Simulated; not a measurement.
# Pd3Ce, HSE06: a self-consistent calculation at fixed positions

Program: an electronic-structure code (development build), plane waves with its own PAW datasets. The cell is a known structure type with other elements put in, at an estimated volume. It was generated, and needn't be a real material.

## Input

Lengths are in Å, energies in eV and positions fractional. Keys for the starting density, mixing and convergence are left out.

```yaml
crystal:
  lattice:
    - [4.096327, 0.0, 0.0]
    - [0.0, 4.096327, 0.0]
    - [0.0, 0.0, 4.096327]
  atoms:
    - { symbol: Pd, position: [0.0, 0.5, 0.5] }
    - { symbol: Pd, position: [0.5, 0.0, 0.5] }
    - { symbol: Pd, position: [0.5, 0.5, 0.0] }
    - { symbol: Ce, position: [0.0, 0.0, 0.0] }
kpoints:
  mp_grid: { grid: [3, 3, 3], shift: [0, 0, 0] }
magnetization:
  spin_polarized: false
scf:
  occupations: { method: fermi_dirac, width: 0.0349 }
hamiltonian:
  pseudopotentials: { kind: paw }
  xc: hse06
basis:
  ecutwfc: 420
```

## Result

The hybrid ran on the mesh above. Its free energy and density were then corrected to a 5×5×5 mesh, by adding the change that a PBE run showed between the two meshes.

- Free energy: -27507.9943 eV per cell, -6876.9986 eV per atom (its zero depends on the PAW datasets)
- Valence electrons: 66
- Spin: not polarised

Electrons near each atom are the smooth valence density's integral over a sphere (radii in Å: Pd 1.40, Ce 1.40). The spheres may overlap, only waves up to 11 Å⁻¹ are summed, and the values aren't ionic charges.

| Atom | Electrons |
|---|---|
| Pd 1 | 17.43 |
| Pd 2 | 17.43 |
| Pd 3 | 17.43 |
| Ce 4 | 9.40 |

Long-wave Fourier components of the smooth valence density, as its integral over the cell times exp(-iG·r), in electrons:

| h k l | d, Å | Re | Im |
|---|---|---|---|
| 0 0 1 | 4.096 | -7.35 | 0.00 |
| 0 1 0 | 4.096 | -7.35 | 0.00 |
| 1 0 0 | 4.096 | -7.35 | 0.00 |
| 0 1 1 | 2.897 | -7.19 | 0.00 |
| 0 1 -1 | 2.897 | -7.19 | 0.00 |
| 1 0 1 | 2.897 | -7.19 | 0.00 |
| 1 0 -1 | 2.897 | -7.19 | 0.00 |
| 1 1 0 | 2.897 | -7.19 | 0.00 |
| 1 -1 0 | 2.897 | -7.19 | 0.00 |
| 1 1 1 | 2.365 | 30.3 | 0.00 |
| 1 1 -1 | 2.365 | 30.3 | 0.00 |
| 1 -1 1 | 2.365 | 30.3 | 0.00 |
| 1 -1 -1 | 2.365 | 30.3 | 0.00 |
| 0 0 2 | 2.048 | 24.5 | 0.00 |

This state isn't known to be the ground state.
